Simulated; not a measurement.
# SBrI, r2SCAN: a self-consistent calculation at fixed positions

Program: an electronic-structure code (development build), plane waves with its own PAW datasets. The system is an isolated atom, molecule or cluster in a periodic box.

## Input

Lengths are in Å, energies in eV and positions fractional. Keys for the starting density, mixing and convergence are left out.

```yaml
crystal:
  lattice:
    - [8.995388, 0.0, 0.0]
    - [0.0, 9.612118, 0.0]
    - [0.0, 0.0, 11.278992]
  atoms:
    - { symbol: S, position: [0.439243517, 0.588939097, 0.549600586] }
    - { symbol: Br, position: [0.560756483, 0.411060903, 0.64968802] }
    - { symbol: I, position: [0.471034211, 0.563774189, 0.35031198] }
kpoints:
  mp_grid: { grid: [1, 1, 1], shift: [0.0, 0.0, 0.0] }
magnetization:
  spin_polarized: false
scf:
  occupations: { method: gaussian, width: 0.0492 }
  lower_state_search: "off"
hamiltonian:
  pseudopotentials: { kind: paw }
  xc: r2scan
basis:
  ecutwfc: 500
```

## Result

- Free energy: -11225.8371 eV per cell, -3741.9457 eV per atom (its zero depends on the PAW datasets)
- Energy extrapolated to zero smearing: -11225.8371 eV per cell
- Valence electrons: 30
- k-points at the start of the run: 1
- Spin: not polarised

Electrons near each atom are the smooth valence density's integral over a sphere (radii in Å: S 1.32, Br 1.40, I 1.40). The spheres may overlap, only waves up to 11 Å⁻¹ are summed, and the values aren't ionic charges.

| Atom | Electrons |
|---|---|
| S 1 | 5.25 |
| Br 2 | 5.99 |
| I 3 | 15.12 |

Long-wave Fourier components of the smooth valence density, as its integral over the cell times exp(-iG·r), in electrons:

| h k l | d, Å | Re | Im |
|---|---|---|---|
| 0 0 1 | 11.279 | -18.9 | -6.03 |
| 0 1 0 | 9.612 | -24.8 | 5.71 |
| 1 0 0 | 8.995 | -26.4 | -2.51 |
| 0 1 1 | 7.316 | 22.1 | 1.63 |
| 0 1 -1 | 7.316 | 8.99 | -10.1 |
| 1 0 1 | 7.033 | 13.2 | 8.21 |
| 1 0 -1 | 7.033 | 20.0 | -4.01 |
| 1 1 0 | 6.568 | 25.0 | -3.07 |
| 1 -1 0 | 6.568 | 18.9 | 7.53 |
| 1 1 1 | 5.676 | -18.7 | -3.53 |
| 1 1 -1 | 5.676 | -12.7 | 7.62 |
| 1 -1 1 | 5.676 | -2.84 | -11.8 |
| 1 -1 -1 | 5.676 | -20.4 | 0.48 |
| 0 0 2 | 5.639 | -2.21 | 5.80 |

This state isn't known to be the ground state.
